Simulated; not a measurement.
# S4Li2Nb2, PBE with spin-orbit coupling: a self-consistent calculation at fixed positions

Program: an electronic-structure code (development build), plane waves with its own PAW datasets. The cell is strained, with displaced atoms. It was generated, and needn't be a real material.

## Input

Lengths are in Å, energies in eV and positions fractional. Keys for the starting density, mixing and convergence are left out.

```yaml
crystal:
  lattice:
    - [1.685399, 2.93263, -0.130222]
    - [-1.548636, 2.85367, -0.169676]
    - [0.152793, -0.670545, 13.181249]
  atoms:
    - { symbol: S, position: [0.317159, 0.322009, 0.12221] }
    - { symbol: S, position: [0.680639, 0.650908, 0.629359] }
    - { symbol: S, position: [0.343962, 0.279136, 0.359806] }
    - { symbol: S, position: [0.764879, 0.563992, 0.867723] }
    - { symbol: Li, position: [0.01137, 0.111293, 0.98656] }
    - { symbol: Li, position: [0.092, 0.01437, 0.505514] }
    - { symbol: Nb, position: [0.971678, 0.039891, 0.244524], spin: 1, spin_axis: [0.01158, -0.0508, 0.99864] }
    - { symbol: Nb, position: [0.034688, 0.933164, 0.755893], spin: 1, spin_axis: [0.01158, -0.0508, 0.99864] }
kpoints:
  mp_grid: { grid: [6, 6, 2], shift: [0.5, 0.5, 0.5] }
magnetization:
  noncollinear: true
  spin_orbit: true
scf:
  occupations: { method: fermi_dirac }
hamiltonian:
  pseudopotentials: { kind: paw_fr }
  xc: pbe
basis:
  ecutwfc: 420
```

## Result

- Free energy: -13132.7058 eV per cell, -1641.5882 eV per atom (its zero depends on the PAW datasets)
- Energy extrapolated to zero smearing: -13132.7000 eV per cell
- Valence electrons: 56
- k-points at the start of the run: 72
- Spin: spinor wavefunctions, with every site's spin moment under 0.01 μB

Electrons near each atom are the smooth valence density's integral over a sphere (radii in Å: S 1.32, Li 1.40, Nb 1.40). The spheres may overlap, only waves up to 11 Å⁻¹ are summed, and the values aren't ionic charges.

| Atom | Electrons |
|---|---|
| S 1 | 5.57 |
| S 2 | 5.55 |
| S 3 | 5.66 |
| S 4 | 5.79 |
| Li 5 | 3.25 |
| Li 6 | 2.87 |
| Nb 7 | 11.66 |
| Nb 8 | 11.70 |

Long-wave Fourier components of the smooth valence density, as the integral over the cell of the density times exp(-iG·r), in electrons:

| h k l | d, Å | Re | Im |
|---|---|---|---|
| 0 0 1 | 13.125 | 1.29 | 0.31 |
| 0 0 2 | 6.563 | -18.6 | 0.19 |
| 0 0 3 | 4.375 | -1.31 | 0.89 |
| 0 0 4 | 3.281 | 6.53 | -1.30 |
| 1 0 0 | 2.879 | 12.9 | -1.01 |
| 1 1 0 | 2.879 | 9.76 | -2.34 |
| 1 1 -1 | 2.875 | -3.84 | -0.64 |
| 1 0 -1 | 2.829 | 5.58 | -0.63 |
| 1 0 1 | 2.797 | -1.98 | 1.96 |
| 0 1 0 | 2.759 | 9.85 | -1.92 |
| 1 1 1 | 2.753 | 4.07 | 0.84 |
| 1 1 -2 | 2.743 | -9.22 | -3.14 |
| 0 1 -1 | 2.741 | 7.94 | -0.01 |
| 1 0 -2 | 2.663 | -7.79 | -1.95 |

This state isn't known to be the ground state.
